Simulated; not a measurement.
# GaCo2Cd, r2SCAN: a self-consistent calculation at fixed positions

Program: an electronic-structure code (development build), plane waves with its own PAW datasets. The cell is a known structure type with other elements put in, then strained and with its atoms displaced. It was generated, and needn't be a real material.

## Input

Lengths are in Å, energies in eV and positions fractional. Keys for the starting density, mixing and convergence are left out.

```yaml
crystal:
  lattice:
    - [-0.049894, 3.190117, 3.122618]
    - [2.949846, -0.002206, 3.07493]
    - [2.943183, 3.135766, 0.004457]
  atoms:
    - { symbol: Ga, position: [0.465998, 0.49092, 0.543302] }
    - { symbol: Co, position: [0.278856, 0.230601, 0.258076] }
    - { symbol: Co, position: [0.768271, 0.778979, 0.720475] }
    - { symbol: Cd, position: [0.049178, 0.970796, 0.980054] }
kpoints:
  mp_grid: { grid: [5, 5, 5], shift: [0.5, 0.5, 0.0] }
magnetization:
  spin_polarized: false
scf:
  occupations: { method: gaussian, width: 0.1657 }
  lower_state_search: "off"
hamiltonian:
  pseudopotentials: { kind: paw }
  xc: r2scan
basis:
  ecutwfc: 500
```

## Result

- Free energy: -22319.9463 eV per cell, -5579.9866 eV per atom (its zero depends on the PAW datasets)
- Energy extrapolated to zero smearing: -22319.9275 eV per cell
- Valence electrons: 67
- k-points at the start of the run: 63
- Spin: not polarised

Electrons near each atom are the smooth valence density's integral over a sphere (radii in Å: Ga 1.40, Co 1.39, Cd 1.40). The spheres may overlap, only waves up to 11 Å⁻¹ are summed, and the values aren't ionic charges.

| Atom | Electrons |
|---|---|
| Ga 1 | 12.20 |
| Co 2 | 16.60 |
| Co 3 | 16.60 |
| Cd 4 | 19.04 |

Long-wave Fourier components of the smooth valence density, as its integral over the cell times exp(-iG·r), in electrons:

| h k l | d, Å | Re | Im |
|---|---|---|---|
| 1 0 0 | 3.608 | 3.67 | -6.54 |
| 0 1 0 | 3.535 | 8.91 | 2.02 |
| 1 1 1 | 3.529 | 4.97 | 0.02 |
| 0 0 1 | 3.526 | 2.00 | 4.28 |
| 1 0 1 | 3.163 | -2.54 | -1.03 |
| 1 1 0 | 3.096 | -2.55 | 5.32 |
| 0 1 1 | 2.971 | -3.51 | 1.20 |
| 2 1 1 | 2.231 | 37.5 | -6.95 |
| 0 1 -1 | 2.195 | 37.1 | 1.05 |
| 1 -1 0 | 2.186 | 36.4 | -6.06 |
| 1 0 -1 | 2.159 | 35.5 | -5.17 |
| 1 1 2 | 2.146 | 37.1 | -1.59 |
| 1 2 1 | 2.129 | 36.7 | -0.59 |
| 2 0 1 | 1.914 | 4.41 | -5.92 |

This state isn't known to be the ground state.
